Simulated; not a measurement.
# Mn2Ir2, r2SCAN: a self-consistent calculation at fixed positions

Program: an electronic-structure code (development build), plane waves with its own PAW datasets. The cell is disordered. It was generated, and needn't be a real material.

## Input

Lengths are in Å, energies in eV and positions fractional. Keys for the starting density, mixing and convergence are left out.

```yaml
crystal:
  lattice:
    - [3.945399, -0.477788, -0.113787]
    - [-0.069845, 3.568255, 0.050478]
    - [-0.151055, 0.951553, 4.106978]
  atoms:
    - { symbol: Mn, position: [0.067304, 0.103048, 0.905353] }
    - { symbol: Mn, position: [0.979341, 0.668932, 0.457423] }
    - { symbol: Ir, position: [0.533303, 0.026554, 0.573068] }
    - { symbol: Ir, position: [0.444722, 0.600361, 0.124414] }
kpoints:
  mp_grid: { grid: [5, 5, 5], shift: [0.0, 0.0, 0.0] }
magnetization:
  spin_polarized: false
scf:
  occupations: { method: fermi_dirac }
  lower_state_search: "off"
hamiltonian:
  pseudopotentials: { kind: paw }
  xc: r2scan
basis:
  ecutwfc: 500
```

## Result

- Free energy: -31701.9999 eV per cell, -7925.5000 eV per atom (its zero depends on the PAW datasets)
- Energy extrapolated to zero smearing: -31701.8883 eV per cell
- Valence electrons: 64
- k-points at the start of the run: 63
- Spin: not polarised

Electrons near each atom are the smooth valence density's integral over a sphere (radii in Å: Mn 1.40, Ir 1.40). The spheres may overlap, only waves up to 11 Å⁻¹ are summed, and the values aren't ionic charges.

| Atom | Electrons |
|---|---|
| Mn 1 | 14.93 |
| Mn 2 | 15.00 |
| Ir 3 | 16.35 |
| Ir 4 | 16.32 |

Long-wave Fourier components of the smooth valence density, as its integral over the cell times exp(-iG·r), in electrons:

| h k l | d, Å | Re | Im |
|---|---|---|---|
| 0 0 1 | 4.088 | -4.02 | 0.32 |
| 1 0 0 | 3.930 | -0.82 | -5.01 |
| 0 1 0 | 3.439 | 5.48 | 7.80 |
| 0 1 1 | 2.993 | 8.09 | 7.70 |
| 1 0 -1 | 2.921 | 0.47 | -13.7 |
| 1 -1 0 | 2.761 | 1.95 | 0.99 |
| 1 0 1 | 2.753 | -0.50 | -3.97 |
| 1 -1 -1 | 2.574 | 20.4 | 15.6 |
| 1 1 0 | 2.444 | -0.85 | 0.05 |
| 0 1 -1 | 2.376 | -9.74 | -20.1 |
| 1 1 1 | 2.226 | 21.7 | -19.8 |
| 1 -1 1 | 2.080 | 17.4 | 11.6 |
| 0 0 2 | 2.044 | 12.9 | 0.34 |
| 1 1 -1 | 1.989 | 12.4 | -11.1 |

This state isn't known to be the ground state.
